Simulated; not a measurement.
# Cl12Ti4O4, PBE +U: a self-consistent calculation at fixed positions

Program: an electronic-structure code (development build), plane waves with its own PAW datasets. The cell is a known structure type with other elements put in, at an estimated volume. It was generated, and needn't be a real material.

## Input

Lengths are in Å, energies in eV and positions fractional. Keys for the starting density, mixing and convergence are left out.

```yaml
crystal:
  lattice:
    - [0.0, 11.41408851, 0.0]
    - [6.58992716, 0.0, 0.0]
    - [0.0, 0.0, 5.47180904]
  atoms:
    - { symbol: Cl, position: [0.163, 0.0, 0.25] }
    - { symbol: Cl, position: [0.663, 0.5, 0.25] }
    - { symbol: Cl, position: [0.0815, 0.7555, 0.75] }
    - { symbol: Cl, position: [0.5815, 0.2555, 0.75] }
    - { symbol: Cl, position: [0.4185, 0.2555, 0.25] }
    - { symbol: Cl, position: [0.9185, 0.7555, 0.25] }
    - { symbol: Cl, position: [0.337, 0.5, 0.75] }
    - { symbol: Cl, position: [0.837, 0.0, 0.75] }
    - { symbol: Cl, position: [0.4185, 0.7445, 0.25] }
    - { symbol: Cl, position: [0.9185, 0.2445, 0.25] }
    - { symbol: Cl, position: [0.0815, 0.2445, 0.75] }
    - { symbol: Cl, position: [0.5815, 0.7445, 0.75] }
    - { symbol: Ti, position: [0.0, 0.0, 0.0] }
    - { symbol: Ti, position: [0.5, 0.5, 0.0] }
    - { symbol: Ti, position: [0.0, 0.0, 0.5] }
    - { symbol: Ti, position: [0.5, 0.5, 0.5] }
    - { symbol: O, position: [0.33335, 0.99995, 0.75] }
    - { symbol: O, position: [0.83335, 0.49995, 0.75] }
    - { symbol: O, position: [0.16665, 0.49995, 0.25] }
    - { symbol: O, position: [0.66665, 0.99995, 0.25] }
kpoints:
  mp_grid: { grid: [2, 3, 4], shift: [0.5, 0.0, 0.5] }
magnetization:
  spin_polarized: true
scf:
  occupations: { method: fermi_dirac }
hamiltonian:
  pseudopotentials: { kind: paw }
  xc: pbe
  hubbard: { projectors: atomic, sites: [{ species: Ti, l: d, u_eff: 1.95 }] }
basis:
  ecutwfc: 420
```

## Result

- Free energy: -25217.4417 eV per cell, -1260.8721 eV per atom (its zero depends on the PAW datasets)
- Energy extrapolated to zero smearing: -25217.2683 eV per cell
- Valence electrons: 156
- k-points at the start of the run: 12 (the crystal's symmetry wasn't imposed)
- Spin: collinear
- Total spin moment of the cell: about 6.2 μB

Electrons near each atom are the smooth valence density's integral over a sphere (radii in Å: Cl 1.28, Ti 1.40, O 0.95). The spheres may overlap, only waves up to 11 Å⁻¹ are summed, and the values aren't ionic charges. The spin moments are the program's own, from other spheres that don't overlap.

| Atom | Electrons | Spin moment, μB |
|---|---|---|
| Cl 1 | 6.30 | 0.01 |
| Cl 2 | 6.30 | 0.01 |
| Cl 3 | 6.30 | 0.01 |
| Cl 4 | 6.30 | 0.01 |
| Cl 5 | 6.30 | 0.01 |
| Cl 6 | 6.30 | 0.01 |
| Cl 7 | 6.30 | 0.01 |
| Cl 8 | 6.30 | 0.01 |
| Cl 9 | 6.30 | 0.01 |
| Cl 10 | 6.30 | 0.01 |
| Cl 11 | 6.30 | 0.01 |
| Cl 12 | 6.30 | 0.01 |
| Ti 13 | 11.46 | -0.13 |
| Ti 14 | 11.46 | -0.13 |
| Ti 15 | 11.46 | -0.13 |
| Ti 16 | 11.46 | -0.13 |
| O 17 | 5.13 | 1.63 |
| O 18 | 5.13 | 1.63 |
| O 19 | 5.13 | 1.63 |
| O 20 | 5.13 | 1.63 |

Long-wave Fourier components of the smooth valence density, as its integral over the cell times exp(-iG·r), in electrons:

| h k l | d, Å | Re | Im |
|---|---|---|---|
| 1 1 0 | 5.707 | 42.5 | 0.00 |
| 1 -1 0 | 5.707 | 42.5 | 0.00 |
| 2 0 0 | 5.707 | 42.5 | 0.00 |
| 1 1 1 | 3.950 | 2.10 | 0.01 |
| 1 1 -1 | 3.950 | -2.10 | -0.01 |
| 1 -1 1 | 3.950 | 2.10 | -0.01 |
| 1 -1 -1 | 3.950 | -2.10 | 0.01 |
| 2 0 1 | 3.950 | -2.02 | 0.00 |
| 2 0 -1 | 3.950 | 2.03 | 0.00 |
| 0 2 0 | 3.295 | 34.1 | 0.01 |
| 3 1 0 | 3.295 | 33.8 | 0.01 |
| 3 -1 0 | 3.295 | 33.8 | -0.01 |
| 2 2 0 | 2.853 | 0.26 | -0.01 |
| 2 -2 0 | 2.853 | 0.26 | 0.01 |

This state isn't known to be the ground state.
